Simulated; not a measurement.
# H7Be4Sb, r2SCAN: a self-consistent calculation at fixed positions

Program: an electronic-structure code (development build), plane waves with its own PAW datasets. The cell is a crystal's, with a point defect. It was generated, and needn't be a real material.

## Input

Lengths are in Å, energies in eV and positions fractional. Keys for the starting density, mixing and convergence are left out.

```yaml
crystal:
  lattice:
    - [-0.049483, 3.70659, 3.616785]
    - [3.673794, -0.070066, 3.637368]
    - [3.667995, 3.721374, -0.064268]
  atoms:
    - { symbol: H, position: [0.716472, 0.754387, 0.75657] }
    - { symbol: H, position: [0.786824, 0.217741, 0.226537] }
    - { symbol: H, position: [0.774856, 0.247049, 0.74769] }
    - { symbol: H, position: [0.214199, 0.767672, 0.787831] }
    - { symbol: H, position: [0.25535, 0.712997, 0.245003] }
    - { symbol: H, position: [0.753594, 0.763547, 0.201617] }
    - { symbol: H, position: [0.237146, 0.245388, 0.745881] }
    - { symbol: Be, position: [0.658425, 0.624085, 0.598092] }
    - { symbol: Be, position: [0.100585, 0.664925, 0.626904] }
    - { symbol: Be, position: [0.627327, 0.639355, 0.111009] }
    - { symbol: Be, position: [0.604038, 0.151931, 0.599874] }
    - { symbol: Sb, position: [0.010314, 0.009487, 0.981833] }
kpoints:
  mp_grid: { grid: [4, 4, 4], shift: [0.5, 0.5, 0.0] }
magnetization:
  spin_polarized: false
scf:
  occupations: { method: gaussian, width: 0.0589 }
  lower_state_search: "off"
hamiltonian:
  pseudopotentials: { kind: paw }
  xc: r2scan
basis:
  ecutwfc: 500
```

## Result

- Free energy: -6973.3636 eV per cell, -581.1136 eV per atom (its zero depends on the PAW datasets)
- Energy extrapolated to zero smearing: -6973.3596 eV per cell
- Valence electrons: 30
- k-points at the start of the run: 32
- Spin: not polarised

Electrons near each atom are the smooth valence density's integral over a sphere (radii in Å: H 0.66, Be 1.31, Sb 1.40). The spheres may overlap, only waves up to 11 Å⁻¹ are summed, and the values aren't ionic charges.

| Atom | Electrons |
|---|---|
| H 1 | 0.74 |
| H 2 | 0.76 |
| H 3 | 0.73 |
| H 4 | 0.79 |
| H 5 | 0.70 |
| H 6 | 0.76 |
| H 7 | 0.76 |
| Be 8 | 1.96 |
| Be 9 | 1.93 |
| Be 10 | 2.18 |
| Be 11 | 1.94 |
| Sb 12 | 13.62 |

Long-wave Fourier components of the smooth valence density, as its integral over the cell times exp(-iG·r), in electrons:

| h k l | d, Å | Re | Im |
|---|---|---|---|
| 0 1 0 | 4.309 | 9.89 | 1.81 |
| 0 0 1 | 4.302 | 9.97 | 3.40 |
| 1 0 0 | 4.278 | 10.2 | 1.80 |
| 1 1 1 | 4.203 | 10.1 | -2.44 |
| 1 0 1 | 3.748 | 11.2 | 0.76 |
| 0 1 1 | 3.695 | 11.0 | 1.12 |
| 1 1 0 | 3.658 | 10.7 | -1.27 |
| 1 -1 0 | 2.651 | 7.53 | 0.22 |
| 0 1 -1 | 2.649 | 7.27 | -1.05 |
| 1 0 -1 | 2.616 | 7.21 | -1.45 |
| 1 1 2 | 2.612 | 7.17 | 1.28 |
| 2 1 1 | 2.588 | 7.25 | -0.46 |
| 1 2 1 | 2.584 | 7.20 | -0.62 |
| 1 -1 1 | 2.273 | 7.40 | 1.10 |

This state isn't known to be the ground state.
